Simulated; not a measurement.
# AuSc, a composed functional: a self-consistent calculation at fixed positions

Program: an electronic-structure code (development build), plane waves with its own PAW datasets. The cell is a known structure type with other elements put in, then strained and with its atoms displaced. It was generated, and needn't be a real material.

## Input

Lengths are in Å, energies in eV and positions fractional. Keys for the starting density, mixing and convergence are left out.

```yaml
crystal:
  lattice:
    - [3.38952, -0.006209, -0.015014]
    - [-0.006209, 3.381474, 0.000321]
    - [-0.015014, 0.000321, 3.378503]
  atoms:
    - { symbol: Au, position: [0.970588, 0.029208, 0.006062] }
    - { symbol: Sc, position: [0.484755, 0.519221, 0.528139] }
kpoints:
  mp_grid: { grid: [5, 5, 5], shift: [0.0, 0.0, 0.0] }
magnetization:
  spin_polarized: false
scf:
  occupations: { method: tetrahedron }
  lower_state_search: "off"
hamiltonian:
  pseudopotentials: { kind: paw }
  xc: { exchange: r2scan, correlation: pbe }
basis:
  ecutwfc: 500
```

## Result

- Free energy: -15303.7139 eV per cell, -7651.8570 eV per atom (its zero depends on the PAW datasets)
- Valence electrons: 30
- k-points at the start of the run: 63
- Spin: not polarised

Electrons near each atom are the smooth valence density's integral over a sphere (radii in Å: Au 1.40, Sc 1.40). The spheres may overlap, only waves up to 11 Å⁻¹ are summed, and the values aren't ionic charges.

| Atom | Electrons |
|---|---|
| Au 1 | 17.99 |
| Sc 2 | 9.46 |

Long-wave Fourier components of the smooth valence density, as its integral over the cell times exp(-iG·r), in electrons:

| h k l | d, Å | Re | Im |
|---|---|---|---|
| 1 0 0 | 3.389 | 5.89 | 1.74 |
| 0 1 0 | 3.381 | 5.90 | -1.54 |
| 0 0 1 | 3.378 | 6.17 | 0.73 |
| 1 0 -1 | 2.404 | 13.8 | 3.39 |
| 1 -1 0 | 2.398 | 13.5 | 4.39 |
| 0 1 1 | 2.390 | 13.7 | -3.48 |
| 0 1 -1 | 2.390 | 14.1 | -1.05 |
| 1 1 0 | 2.389 | 14.2 | -0.11 |
| 1 0 1 | 2.382 | 14.0 | 0.93 |
| 1 -1 -1 | 1.962 | 2.49 | 1.13 |
| 1 1 -1 | 1.956 | 2.75 | -0.34 |
| 1 -1 1 | 1.950 | 2.33 | 2.00 |
| 1 1 1 | 1.945 | 2.75 | 0.55 |
| 2 0 0 | 1.695 | 7.76 | 2.43 |

This state isn't known to be the ground state.
